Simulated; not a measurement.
# Cs2YCl5BrNa, a composed functional: a self-consistent calculation at fixed positions

Program: an electronic-structure code (development build), plane waves with its own PAW datasets. The cell is a crystal's, with a point defect. It was generated, and needn't be a real material.

## Input

Lengths are in Å, energies in eV and positions fractional. Keys for the starting density, mixing and convergence are left out.

```yaml
crystal:
  lattice:
    - [-0.023886, 5.404807, 5.397033]
    - [5.38087, -0.027755, 5.400902]
    - [5.376993, 5.404799, -0.023878]
  atoms:
    - { symbol: Cs, position: [0.249637, 0.250882, 0.287958] }
    - { symbol: Cs, position: [0.790637, 0.758384, 0.726862] }
    - { symbol: "Y", position: [0.996882, 0.019932, 0.001026] }
    - { symbol: Cl, position: [0.729461, 0.231906, 0.253559] }
    - { symbol: Cl, position: [0.237084, 0.763983, 0.250658] }
    - { symbol: Cl, position: [0.264933, 0.742049, 0.799455] }
    - { symbol: Cl, position: [0.837555, 0.221879, 0.681011] }
    - { symbol: Br, position: [0.226157, 0.243214, 0.733193] }
    - { symbol: Cl, position: [0.729088, 0.759194, 0.269194] }
    - { symbol: Na, position: [0.50488, 0.549911, 0.448053] }
kpoints:
  mp_grid: { grid: [3, 3, 3], shift: [0.0, 0.0, 0.5] }
magnetization:
  spin_polarized: false
scf:
  occupations: { method: methfessel_paxton, width: 0.0244 }
  lower_state_search: "off"
hamiltonian:
  pseudopotentials: { kind: paw }
  xc: { exchange: r2scan, correlation: pbesol }
basis:
  ecutwfc: 500
```

## Result

- Free energy: -25004.2370 eV per cell, -2500.4237 eV per atom (its zero depends on the PAW datasets)
- Energy extrapolated to zero smearing: -25004.2370 eV per cell
- Valence electrons: 80
- k-points at the start of the run: 14
- Spin: not polarised

Electrons near each atom are the smooth valence density's integral over a sphere (radii in Å: Cs 1.40, Y 1.40, Cl 1.28, Br 1.40, Na 1.40). The spheres may overlap, only waves up to 11 Å⁻¹ are summed, and the values aren't ionic charges.

| Atom | Electrons |
|---|---|
| Cs 1 | 6.71 |
| Cs 2 | 6.68 |
| Y 3 | 8.88 |
| Cl 4 | 6.31 |
| Cl 5 | 6.30 |
| Cl 6 | 6.28 |
| Cl 7 | 6.29 |
| Br 8 | 6.28 |
| Cl 9 | 6.29 |
| Na 10 | 8.36 |

Long-wave Fourier components of the smooth valence density, as its integral over the cell times exp(-iG·r), in electrons:

| h k l | d, Å | Re | Im |
|---|---|---|---|
| 0 1 0 | 6.257 | 3.87 | 1.84 |
| 1 0 0 | 6.251 | 4.73 | -0.43 |
| 0 0 1 | 6.251 | -3.72 | -3.65 |
| 1 1 1 | 6.214 | 6.10 | -0.51 |
| 1 0 1 | 5.419 | 14.3 | 4.50 |
| 1 1 0 | 5.411 | 15.0 | -4.19 |
| 0 1 1 | 5.391 | 14.2 | 3.49 |
| 0 1 -1 | 3.839 | 11.8 | -1.17 |
| 1 -1 0 | 3.832 | 13.4 | 6.39 |
| 1 0 -1 | 3.826 | 10.9 | -9.72 |
| 2 1 1 | 3.819 | 13.4 | -4.60 |
| 1 1 2 | 3.812 | 13.0 | -0.02 |
| 1 2 1 | 3.812 | 13.4 | -6.34 |
| 1 -1 1 | 3.274 | -4.55 | -3.22 |

This state isn't known to be the ground state.
